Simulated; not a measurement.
# InO2Te, r2SCAN: a self-consistent calculation at fixed positions

Program: an electronic-structure code (development build), plane waves with its own PAW datasets. The cell is a known structure type with other elements put in, at an estimated volume. It was generated, and needn't be a real material.

## Input

Lengths are in Å, energies in eV and positions fractional. Keys for the starting density, mixing and convergence are left out.

```yaml
crystal:
  lattice:
    - [3.65684, 0.0, 0.0]
    - [-1.82842, 3.166918, 0.0]
    - [0.0, -2.111275, 6.437958]
  atoms:
    - { symbol: In, position: [0.5, 0.0, 0.5] }
    - { symbol: O, position: [0.1061, 0.2122, 0.3183] }
    - { symbol: O, position: [0.8939, 0.7878, 0.6817] }
    - { symbol: Te, position: [0.0, 0.0, 0.0] }
kpoints:
  mp_grid: { grid: [6, 6, 3], shift: [0.0, 0.0, 0.5] }
magnetization:
  spin_polarized: false
scf:
  occupations: { method: fermi_dirac }
  lower_state_search: "off"
hamiltonian:
  pseudopotentials: { kind: paw }
  xc: r2scan
basis:
  ecutwfc: 500
```

## Result

- Free energy: -13742.1888 eV per cell, -3435.5472 eV per atom (its zero depends on the PAW datasets)
- Energy extrapolated to zero smearing: -13742.1664 eV per cell
- Valence electrons: 41
- k-points at the start of the run: 34
- Spin: not polarised

Electrons near each atom are the smooth valence density's integral over a sphere (radii in Å: In 1.40, O 0.95, Te 1.40). The spheres may overlap, only waves up to 11 Å⁻¹ are summed, and the values aren't ionic charges.

| Atom | Electrons |
|---|---|
| In 1 | 11.13 |
| O 2 | 5.63 |
| O 3 | 5.63 |
| Te 4 | 14.09 |

Long-wave Fourier components of the smooth valence density, as its integral over the cell times exp(-iG·r), in electrons:

| h k l | d, Å | Re | Im |
|---|---|---|---|
| 0 0 1 | 6.438 | -1.93 | 0.00 |
| 0 0 2 | 3.219 | 12.0 | 0.00 |
| 0 1 -1 | 3.125 | 9.03 | 0.00 |
| 1 0 0 | 3.125 | 9.03 | 0.00 |
| 1 -1 0 | 3.125 | 9.03 | 0.00 |
| 0 1 0 | 3.009 | 18.8 | 0.00 |
| 1 0 -1 | 3.009 | 18.8 | 0.00 |
| 1 -1 1 | 3.009 | 18.8 | 0.00 |
| 0 1 -2 | 2.648 | 7.67 | 0.00 |
| 1 0 1 | 2.648 | 7.67 | 0.00 |
| 1 -1 -1 | 2.648 | 7.67 | 0.00 |
| 1 0 -2 | 2.449 | -6.09 | 0.00 |
| 1 -1 2 | 2.449 | -6.09 | 0.00 |
| 0 1 1 | 2.449 | -6.09 | 0.00 |

This state isn't known to be the ground state.
